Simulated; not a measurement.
# Ba2Pr2O6, r2SCAN: a self-consistent calculation at fixed positions

Program: an electronic-structure code (development build), plane waves with its own PAW datasets. The cell is a known structure type with other elements put in, at an estimated volume. It was generated, and needn't be a real material.

## Input

Lengths are in Å, energies in eV and positions fractional. Keys for the starting density, mixing and convergence are left out.

```yaml
crystal:
  lattice:
    - [-4.2998149, 3.06308424, 3.07393343]
    - [0.0, -3.06308424, 3.07393343]
    - [-4.2998149, -3.06308424, -3.07393343]
  atoms:
    - { symbol: Ba, position: [0.0, 0.0, 0.0] }
    - { symbol: Ba, position: [0.5, 0.0, 0.5] }
    - { symbol: Pr, position: [0.0085, 0.517, 0.4915] }
    - { symbol: Pr, position: [0.5085, 0.517, 0.9915] }
    - { symbol: O, position: [0.2445, 0.489, 0.7555] }
    - { symbol: O, position: [0.7445, 0.489, 0.2555] }
    - { symbol: O, position: [0.002265, 0.99233, 0.497735] }
    - { symbol: O, position: [0.502265, 0.99233, 0.997735] }
    - { symbol: O, position: [0.246165, 0.50453, 0.253835] }
    - { symbol: O, position: [0.746165, 0.50453, 0.753835] }
kpoints:
  mp_grid: { grid: [3, 4, 3], shift: [0.0, 0.0, 0.0] }
magnetization:
  spin_polarized: true
scf:
  occupations: { method: gaussian, width: 0.0137 }
hamiltonian:
  pseudopotentials: { kind: paw }
  xc: r2scan
basis:
  ecutwfc: 500
```

## Result

- Free energy: -29254.4081 eV per cell, -2925.4408 eV per atom (its zero depends on the PAW datasets)
- Energy extrapolated to zero smearing: -29254.4081 eV per cell
- Valence electrons: 82
- k-points at the start of the run: 19 (the crystal's symmetry wasn't imposed)
- Spin: collinear
- Total spin moment of the cell: about 0.0 μB

Electrons near each atom are the smooth valence density's integral over a sphere (radii in Å: Ba 1.40, Pr 1.40, O 0.95). The spheres may overlap, only waves up to 11 Å⁻¹ are summed, and the values aren't ionic charges. The spin moments are the program's own, from other spheres that don't overlap.

| Atom | Electrons | Spin moment, μB |
|---|---|---|
| Ba 1 | 7.32 | 0.00 |
| Ba 2 | 7.32 | 0.00 |
| Pr 3 | 10.99 | -1.09 |
| Pr 4 | 10.99 | 1.09 |
| O 5 | 5.73 | 0.00 |
| O 6 | 5.73 | 0.00 |
| O 7 | 5.73 | 0.06 |
| O 8 | 5.73 | -0.06 |
| O 9 | 5.73 | 0.01 |
| O 10 | 5.73 | -0.01 |

Long-wave Fourier components of the smooth valence density, as the integral over the cell of the density times exp(-iG·r), in electrons:

| h k l | d, Å | Re | Im |
|---|---|---|---|
| 0 1 0 | 4.340 | -16.0 | 1.86 |
| 1 0 -1 | 4.340 | -16.0 | 1.86 |
| 1 0 1 | 4.300 | -16.1 | 0.00 |
| 1 1 -1 | 3.074 | 9.03 | -1.57 |
| 1 -1 -1 | 3.063 | 9.36 | 0.00 |
| 1 1 1 | 3.054 | 9.20 | -2.60 |
| 1 -1 1 | 3.054 | 9.20 | 2.60 |
| 2 0 0 | 3.054 | 9.20 | -2.60 |
| 0 0 2 | 3.054 | 9.20 | 2.60 |
| 0 1 -2 | 2.501 | 20.2 | 3.19 |
| 2 1 0 | 2.501 | 20.2 | 3.19 |
| 2 -1 0 | 2.495 | 20.0 | 0.00 |
| 0 1 2 | 2.495 | 20.0 | 0.00 |
| 0 2 0 | 2.170 | 28.8 | -0.04 |

This state isn't known to be the ground state. An open f shell has many self-consistent states, and a run often ends in a higher one.
